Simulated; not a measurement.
# H4Cl4, a composed functional: a self-consistent calculation at fixed positions

Program: an electronic-structure code (development build), plane waves with its own PAW datasets. The cell is a known structure type with other elements put in, at an estimated volume, with no exact symmetry. It was generated, and needn't be a real material.

## Input

Lengths are in Å, energies in eV and positions fractional. Keys for the starting density, mixing and convergence are left out.

```yaml
crystal:
  lattice:
    - [-2.75042659, 2.63907956, 5.44620791]
    - [2.72428463, -2.81362989, 5.5204131]
    - [2.86001995, 2.84901906, -0.05017307]
  atoms:
    - { symbol: H, position: [0.998007, 0.992438, 0.971207] }
    - { symbol: H, position: [0.989353, 0.505561, 0.50421] }
    - { symbol: H, position: [0.496828, 0.986701, 0.485338] }
    - { symbol: H, position: [0.499587, 0.486509, 0.029142] }
    - { symbol: Cl, position: [0.249183, 0.251891, 0.010068] }
    - { symbol: Cl, position: [0.243669, 0.752441, 0.48705] }
    - { symbol: Cl, position: [0.753359, 0.24794, 0.473363] }
    - { symbol: Cl, position: [0.739455, 0.762515, 0.003338] }
kpoints:
  mp_grid: { grid: [3, 3, 5], shift: [0.5, 0.0, 0.0] }
magnetization:
  spin_polarized: false
scf:
  occupations: { method: fermi_dirac }
  lower_state_search: "off"
hamiltonian:
  pseudopotentials: { kind: paw }
  xc:
    exchange: { pbe: { weight: 1.0, kappa: 0.561, mu: 0.1827 } }
    correlation: { pbe: { weight: 1.0, beta: 0.0747 } }
basis:
  ecutwfc: 420
```

## Result

- Free energy: -4327.0421 eV per cell, -540.8803 eV per atom (its zero depends on the PAW datasets)
- Energy extrapolated to zero smearing: -4327.0141 eV per cell
- Valence electrons: 32
- k-points at the start of the run: 23
- Spin: not polarised

Electrons near each atom are the smooth valence density's integral over a sphere (radii in Å: H 0.66, Cl 1.28). The spheres may overlap, only waves up to 11 Å⁻¹ are summed, and the values aren't ionic charges.

| Atom | Electrons |
|---|---|
| H 1 | 0.29 |
| H 2 | 0.29 |
| H 3 | 0.29 |
| H 4 | 0.29 |
| Cl 5 | 5.92 |
| Cl 6 | 5.92 |
| Cl 7 | 5.91 |
| Cl 8 | 5.92 |

Long-wave Fourier components of the smooth valence density, as its integral over the cell times exp(-iG·r), in electrons:

| h k l | d, Å | Re | Im |
|---|---|---|---|
| 0 1 0 | 6.373 | 0.57 | 0.03 |
| 1 0 0 | 6.259 | 0.00 | 0.02 |
| 1 1 0 | 5.481 | 0.00 | 0.21 |
| 0 0 1 | 4.036 | 0.06 | -1.64 |
| 1 -1 0 | 3.863 | -0.04 | 0.55 |
| 0 1 -1 | 3.427 | 0.70 | -0.21 |
| 1 0 -1 | 3.420 | -0.67 | -0.17 |
| 0 1 1 | 3.393 | -0.36 | -0.03 |
| 1 0 1 | 3.364 | -0.31 | 0.21 |
| 1 2 0 | 3.328 | -0.29 | -0.09 |
| 1 1 -1 | 3.290 | -13.6 | 0.78 |
| 2 1 0 | 3.279 | 0.58 | 0.02 |
| 1 1 1 | 3.211 | -13.2 | -0.43 |
| 0 2 0 | 3.187 | -13.1 | 0.90 |

This state isn't known to be the ground state.
